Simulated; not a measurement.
# Cu2F8Na4, RPBE: a self-consistent calculation at fixed positions

Program: an electronic-structure code (development build), plane waves with its own PAW datasets. The cell is a slab in vacuum. It was generated, and needn't be a real material.

## Input

Lengths are in Å, energies in eV and positions fractional. Keys for the starting density, mixing and convergence are left out.

```yaml
crystal:
  lattice:
    - [9.293292, 0.0, 0.0]
    - [0.210922, 5.778586, 0.0]
    - [0.0, 0.0, 12.755539]
  symmetry: { detect: false, time_reversal: true }
  atoms:
    - { symbol: Cu, position: [0.990361, 0.057542, 0.197542], spin: 1.0 }
    - { symbol: Cu, position: [0.510311, 0.508949, 0.189164], spin: 1.0 }
    - { symbol: F, position: [0.466264, 0.230791, 0.076209] }
    - { symbol: F, position: [0.960007, 0.226821, 0.050493] }
    - { symbol: F, position: [0.543413, 0.739888, 0.049929] }
    - { symbol: F, position: [0.049057, 0.796496, 0.095778] }
    - { symbol: Na, position: [0.190031, 0.398984, 0.069535] }
    - { symbol: Na, position: [0.686383, 0.124807, 0.079001] }
    - { symbol: Na, position: [0.814716, 0.567418, 0.046174] }
    - { symbol: Na, position: [0.312791, 0.914711, 0.073901] }
    - { symbol: F, position: [0.186149, 0.155458, 0.204569] }
    - { symbol: F, position: [0.684335, 0.403956, 0.209296] }
    - { symbol: F, position: [0.840744, 0.894543, 0.185717] }
    - { symbol: F, position: [0.327158, 0.659992, 0.194419] }
kpoints:
  mp_grid: { grid: [2, 3, 1], shift: [0.5, 0.5, 0.0] }
magnetization:
  spin_polarized: true
scf:
  occupations: { method: methfessel_paxton, width: 0.1494 }
  lower_state_search: standard
hamiltonian:
  pseudopotentials: { kind: paw }
  xc: rpbe
basis:
  ecutwfc: 420
```

## Result

- Free energy: -25705.3801 eV per cell, -1836.0986 eV per atom (its zero depends on the PAW datasets)
- Energy extrapolated to zero smearing: -25705.3834 eV per cell
- Valence electrons: 130
- k-points at the start of the run: 3
- Spin: collinear
- Total spin moment of the cell: about -0.1 μB

Electrons near each atom are the smooth valence density's integral over a sphere (radii in Å: Cu 1.40, F 0.96, Na 1.40). The spheres may overlap, only waves up to 11 Å⁻¹ are summed, and the values aren't ionic charges. The spin moments are the program's own, from other spheres that don't overlap.

| Atom | Electrons | Spin moment, μB |
|---|---|---|
| Cu 1 | 19.01 | 0.58 |
| Cu 2 | 18.89 | -0.60 |
| F 3 | 6.68 | -0.07 |
| F 4 | 6.68 | 0.03 |
| F 5 | 6.65 | -0.08 |
| F 6 | 6.67 | 0.10 |
| Na 7 | 8.23 | 0.00 |
| Na 8 | 8.35 | 0.00 |
| Na 9 | 8.15 | 0.00 |
| Na 10 | 8.33 | 0.00 |
| F 11 | 6.69 | 0.04 |
| F 12 | 6.75 | -0.07 |
| F 13 | 6.76 | 0.08 |
| F 14 | 6.69 | -0.07 |

Long-wave Fourier components of the smooth valence density, as the integral over the cell of the density times exp(-iG·r), in electrons:

| h k l | d, Å | Re | Im |
|---|---|---|---|
| 0 0 1 | 12.755 | 78.6 | -87.1 |
| 1 0 0 | 9.287 | 0.21 | 1.77 |
| 1 0 1 | 7.508 | -0.80 | 0.75 |
| 1 0 -1 | 7.508 | -0.81 | 1.95 |
| 0 0 2 | 6.378 | -9.44 | -83.1 |
| 0 1 0 | 5.779 | 1.07 | -7.83 |
| 0 1 1 | 5.264 | -5.41 | -5.14 |
| 0 1 -1 | 5.264 | 6.52 | -1.89 |
| 1 0 2 | 5.257 | -2.76 | 2.17 |
| 1 0 -2 | 5.257 | -0.59 | 0.14 |
| 1 1 0 | 4.989 | 35.1 | -11.4 |
| 1 -1 0 | 4.828 | 30.7 | 4.58 |
| 1 1 1 | 4.646 | 1.92 | -42.1 |
| 1 1 -1 | 4.646 | 14.5 | 30.7 |

This state isn't known to be the ground state.
